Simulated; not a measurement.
# Cr6Sb6, PBE: a self-consistent calculation at fixed positions

Program: an electronic-structure code (development build), plane waves with its own PAW datasets. The cell is a slab in vacuum. It was generated, and needn't be a real material.

## Input

Lengths are in Å, energies in eV and positions fractional. Keys for the starting density, mixing and convergence are left out.

```yaml
crystal:
  lattice:
    - [4.017474, 0.0, 0.0]
    - [1.855514, 3.446138, 0.0]
    - [0.0, 0.0, 26.018048]
  atoms:
    - { symbol: Cr, position: [0.984839, 0.009373, 0.12324] }
    - { symbol: Cr, position: [0.89415, 0.984495, 0.329825] }
    - { symbol: Cr, position: [0.80424, 0.033758, 0.532836] }
    - { symbol: Cr, position: [0.958901, 0.01748, 0.023902] }
    - { symbol: Cr, position: [0.980857, 0.018741, 0.224841] }
    - { symbol: Cr, position: [0.83891, 0.031439, 0.427021] }
    - { symbol: Sb, position: [0.283509, 0.324892, 0.177406] }
    - { symbol: Sb, position: [0.216944, 0.317111, 0.380084] }
    - { symbol: Sb, position: [0.098211, 0.348692, 0.592304] }
    - { symbol: Sb, position: [0.607407, 0.667671, 0.075219] }
    - { symbol: Sb, position: [0.588284, 0.648076, 0.281535] }
    - { symbol: Sb, position: [0.554456, 0.681974, 0.484202] }
kpoints:
  mp_grid: { grid: [5, 5, 1], shift: [0.5, 0.0, 0.0] }
magnetization:
  spin_polarized: false
scf:
  occupations: { method: fermi_dirac }
  lower_state_search: "off"
hamiltonian:
  pseudopotentials: { kind: paw }
  xc: pbe
basis:
  ecutwfc: 420
```

## Result

- Free energy: -59164.6920 eV per cell, -4930.3910 eV per atom (its zero depends on the PAW datasets)
- Energy extrapolated to zero smearing: -59164.3156 eV per cell
- Valence electrons: 174
- k-points at the start of the run: 13
- Spin: not polarised

Electrons near each atom are the smooth valence density's integral over a sphere (radii in Å: Cr 1.40, Sb 1.40). The spheres may overlap, only waves up to 11 Å⁻¹ are summed, and the values aren't ionic charges.

| Atom | Electrons |
|---|---|
| Cr 1 | 13.64 |
| Cr 2 | 13.69 |
| Cr 3 | 13.48 |
| Cr 4 | 13.08 |
| Cr 5 | 13.60 |
| Cr 6 | 13.61 |
| Sb 7 | 13.39 |
| Sb 8 | 13.39 |
| Sb 9 | 13.03 |
| Sb 10 | 13.35 |
| Sb 11 | 13.35 |
| Sb 12 | 13.34 |

Long-wave Fourier components of the smooth valence density, as the integral over the cell of the density times exp(-iG·r), in electrons:

| h k l | d, Å | Re | Im |
|---|---|---|---|
| 0 0 1 | 26.018 | -28.1 | -79.2 |
| 0 0 2 | 13.009 | 21.0 | -18.7 |
| 0 0 3 | 8.673 | -9.15 | -8.69 |
| 0 0 4 | 6.505 | -0.16 | -20.9 |
| 0 0 5 | 5.204 | 4.35 | -0.84 |
| 0 0 6 | 4.336 | -4.03 | -10.3 |
| 0 0 7 | 3.717 | 1.24 | -8.08 |
| 1 0 0 | 3.537 | 30.0 | 19.3 |
| 1 0 1 | 3.505 | 7.20 | -18.2 |
| 1 0 -1 | 3.505 | -4.43 | 1.81 |
| 0 1 0 | 3.446 | 31.5 | -6.49 |
| 0 1 1 | 3.416 | 3.23 | -9.74 |
| 0 1 -1 | 3.416 | 0.27 | 26.2 |
| 1 0 2 | 3.413 | -6.46 | 7.93 |

This state isn't known to be the ground state. Spin polarisation was switched off, and a magnetic state may lie much lower.
